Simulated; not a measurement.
# Nb2La3N6, a composed functional: a self-consistent calculation at fixed positions

Program: an electronic-structure code (development build), plane waves with its own PAW datasets. The cell is strained, with displaced atoms. It was generated, and needn't be a real material.

## Input

Lengths are in Å, energies in eV and positions fractional. Keys for the starting density, mixing and convergence are left out.

```yaml
crystal:
  lattice:
    - [-0.063882, 4.148329, 0.015396]
    - [4.150769, -0.063882, -0.009156]
    - [2.066114, 2.004102, -10.238072]
  atoms:
    - { symbol: Nb, position: [0.409136, 0.424646, 0.20741] }
    - { symbol: Nb, position: [0.604762, 0.572374, 0.798645] }
    - { symbol: La, position: [0.002324, 0.985484, 0.011359] }
    - { symbol: La, position: [0.778123, 0.792454, 0.362566] }
    - { symbol: La, position: [0.215178, 0.222421, 0.639839] }
    - { symbol: "N", position: [0.270686, 0.25814, 0.399631] }
    - { symbol: "N", position: [0.664211, 0.694752, 0.606978] }
    - { symbol: "N", position: [0.897566, 0.457996, 0.160288] }
    - { symbol: "N", position: [0.409274, 0.95809, 0.164298] }
    - { symbol: "N", position: [0.078656, 0.581834, 0.843739] }
    - { symbol: "N", position: [0.61767, 0.089808, 0.807493] }
kpoints:
  mp_grid: { grid: [5, 5, 2], shift: [0.5, 0.0, 0.5] }
magnetization:
  spin_polarized: false
scf:
  occupations: { method: gaussian, width: 0.0151 }
  lower_state_search: "off"
hamiltonian:
  pseudopotentials: { kind: paw }
  xc: { exchange: r2scan, correlation: pbesol }
basis:
  ecutwfc: 500
```

## Result

- Free energy: -30297.8996 eV per cell, -2754.3545 eV per atom (its zero depends on the PAW datasets)
- Energy extrapolated to zero smearing: -30297.8992 eV per cell
- Valence electrons: 89
- k-points at the start of the run: 25
- Spin: not polarised

Electrons near each atom are the smooth valence density's integral over a sphere (radii in Å: Nb 1.40, La 1.40, N 1.02). The spheres may overlap, only waves up to 11 Å⁻¹ are summed, and the values aren't ionic charges.

| Atom | Electrons |
|---|---|
| Nb 1 | 11.77 |
| Nb 2 | 11.79 |
| La 3 | 8.22 |
| La 4 | 8.16 |
| La 5 | 8.18 |
| N 6 | 4.84 |
| N 7 | 4.88 |
| N 8 | 4.97 |
| N 9 | 4.94 |
| N 10 | 4.90 |
| N 11 | 4.97 |

Long-wave Fourier components of the smooth valence density, as its integral over the cell times exp(-iG·r), in electrons:

| h k l | d, Å | Re | Im |
|---|---|---|---|
| 0 0 1 | 10.241 | 5.81 | -0.24 |
| 0 0 2 | 5.120 | -18.9 | -1.42 |
| 1 0 0 | 4.070 | -8.09 | 1.12 |
| 0 1 1 | 4.070 | -2.63 | -0.05 |
| 0 1 0 | 4.063 | -8.67 | -0.21 |
| 1 0 1 | 4.059 | -2.47 | 0.42 |
| 1 0 -1 | 3.556 | 9.39 | 1.10 |
| 0 1 2 | 3.553 | 8.27 | 0.82 |
| 0 1 -1 | 3.539 | 3.43 | 2.34 |
| 1 0 2 | 3.533 | 8.57 | -0.18 |
| 0 0 3 | 3.414 | -10.4 | -2.43 |
| 1 -1 0 | 2.979 | 18.3 | -2.07 |
| 1 0 -2 | 2.925 | 18.1 | -3.35 |
| 0 1 3 | 2.921 | 13.8 | -3.78 |

This state isn't known to be the ground state.
